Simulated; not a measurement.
# Cs, r2SCAN: a self-consistent calculation at fixed positions

Program: an electronic-structure code (development build), plane waves with its own PAW datasets. The system is an isolated atom, molecule or cluster in a periodic box.

## Input

Lengths are in Å, energies in eV and positions fractional. Keys for the starting density, mixing and convergence are left out.

```yaml
crystal:
  lattice:
    - [11.614986, 0.0, 0.0]
    - [0.0, 10.836852, 0.0]
    - [0.0, 0.0, 10.075741]
  atoms:
    - { symbol: Cs, position: [0.578169, 0.190442, 0.127276] }
kpoints:
  mp_grid: { grid: [1, 1, 1], shift: [0.0, 0.0, 0.0] }
magnetization:
  spin_polarized: false
scf:
  occupations: { method: fermi_dirac }
  lower_state_search: "off"
hamiltonian:
  pseudopotentials: { kind: paw }
  xc: r2scan
basis:
  ecutwfc: 500
```

## Result

- Free energy: -5685.2572 eV per cell, -5685.2572 eV per atom (its zero depends on the PAW datasets)
- Energy extrapolated to zero smearing: -5685.1879 eV per cell
- Valence electrons: 9
- k-points at the start of the run: 1
- Spin: not polarised

Electrons near each atom are the smooth valence density's integral over a sphere (radii in Å: Cs 1.40). The spheres may overlap, only waves up to 11 Å⁻¹ are summed, and the values aren't ionic charges.

| Atom | Electrons |
|---|---|
| Cs 1 | 6.65 |

Long-wave Fourier components of the smooth valence density, as its integral over the cell times exp(-iG·r), in electrons:

| h k l | d, Å | Re | Im |
|---|---|---|---|
| 1 0 0 | 11.615 | -7.10 | 3.80 |
| 0 1 0 | 10.837 | 2.89 | -7.35 |
| 0 0 1 | 10.076 | 5.38 | -5.53 |
| 1 1 0 | 7.924 | 0.84 | 7.18 |
| 1 -1 0 | 7.924 | -5.51 | -4.69 |
| 1 0 1 | 7.611 | -1.96 | 6.82 |
| 1 0 -1 | 7.611 | -6.76 | -2.15 |
| 0 1 1 | 7.379 | -2.89 | -6.37 |
| 0 1 -1 | 7.379 | 6.45 | -2.70 |
| 1 1 1 | 6.228 | 5.15 | 3.95 |
| 1 1 -1 | 6.228 | -4.10 | 5.04 |
| 1 -1 1 | 6.228 | -6.47 | 0.61 |
| 1 -1 -1 | 6.228 | -0.43 | -6.48 |
| 2 0 0 | 5.808 | 3.50 | -5.24 |

This state isn't known to be the ground state.
